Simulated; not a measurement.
# TeCu2FeO12, r2SCAN: a self-consistent calculation at fixed positions

Program: an electronic-structure code (development build), plane waves with its own PAW datasets. The cell is a known structure type with other elements put in, at an estimated volume. It was generated, and needn't be a real material.

## Input

Lengths are in Å, energies in eV and positions fractional. Keys for the starting density, mixing and convergence are left out.

```yaml
crystal:
  lattice:
    - [2.599737, 4.502875, 0.0]
    - [-2.599737, 4.502875, 0.0]
    - [0.0, 0.0, 9.50596]
  atoms:
    - { symbol: Te, position: [0.0, 0.0, 0.0] }
    - { symbol: Cu, position: [0.33333, 0.33334, 0.0] }
    - { symbol: Cu, position: [0.66667, 0.66666, 0.0] }
    - { symbol: Fe, position: [0.0, 0.0, 0.5] }
    - { symbol: O, position: [0.307, 0.693, 0.1045] }
    - { symbol: O, position: [0.0, 0.307, 0.1045] }
    - { symbol: O, position: [0.693, 0.0, 0.1045] }
    - { symbol: O, position: [0.0, 0.693, 0.8955] }
    - { symbol: O, position: [0.693, 0.307, 0.8955] }
    - { symbol: O, position: [0.307, 0.0, 0.8955] }
    - { symbol: O, position: [0.307, 0.693, 0.3769] }
    - { symbol: O, position: [0.0, 0.307, 0.3769] }
    - { symbol: O, position: [0.693, 0.0, 0.3769] }
    - { symbol: O, position: [0.0, 0.693, 0.6231] }
    - { symbol: O, position: [0.693, 0.307, 0.6231] }
    - { symbol: O, position: [0.307, 0.0, 0.6231] }
kpoints:
  mp_grid: { grid: [4, 4, 2], shift: [0.0, 0.0, 0.5] }
magnetization:
  spin_polarized: false
scf:
  occupations: { method: fermi_dirac }
  lower_state_search: "off"
hamiltonian:
  pseudopotentials: { kind: paw }
  xc: r2scan
total_charge: -2
basis:
  ecutwfc: 500
```

## Result

- Free energy: -31521.1079 eV per cell, -1970.0692 eV per atom (its zero depends on the PAW datasets)
- Energy extrapolated to zero smearing: -31520.6752 eV per cell
- Valence electrons: 144
- k-points at the start of the run: 5
- Spin: not polarised

Electrons near each atom are the smooth valence density's integral over a sphere (radii in Å: Te 1.40, Cu 1.40, Fe 1.40, O 0.95). The spheres may overlap, only waves up to 11 Å⁻¹ are summed, and the values aren't ionic charges.

| Atom | Electrons |
|---|---|
| Te 1 | 15.95 |
| Cu 2 | 18.90 |
| Cu 3 | 18.90 |
| Fe 4 | 16.21 |
| O 5 | 5.76 |
| O 6 | 5.76 |
| O 7 | 5.76 |
| O 8 | 5.76 |
| O 9 | 5.76 |
| O 10 | 5.76 |
| O 11 | 5.29 |
| O 12 | 5.29 |
| O 13 | 5.29 |
| O 14 | 5.29 |
| O 15 | 5.29 |
| O 16 | 5.29 |

Long-wave Fourier components of the smooth valence density, as its integral over the cell times exp(-iG·r), in electrons:

| h k l | d, Å | Re | Im |
|---|---|---|---|
| 0 0 1 | 9.506 | 38.8 | 0.00 |
| 0 0 2 | 4.753 | 67.8 | 0.00 |
| 0 1 0 | 4.503 | 14.8 | 0.00 |
| 1 1 0 | 4.503 | 14.8 | 0.00 |
| 1 0 0 | 4.503 | 14.8 | 0.00 |
| 0 1 1 | 4.069 | -17.3 | 0.00 |
| 0 1 -1 | 4.069 | -17.3 | 0.00 |
| 1 1 1 | 4.069 | -17.3 | 0.00 |
| 1 1 -1 | 4.069 | -17.3 | 0.00 |
| 1 0 1 | 4.069 | -17.3 | 0.00 |
| 1 0 -1 | 4.069 | -17.3 | 0.00 |
| 0 1 2 | 3.269 | 7.31 | 0.00 |
| 0 1 -2 | 3.269 | 7.31 | 0.00 |
| 1 0 2 | 3.269 | 7.31 | 0.00 |

This state isn't known to be the ground state.
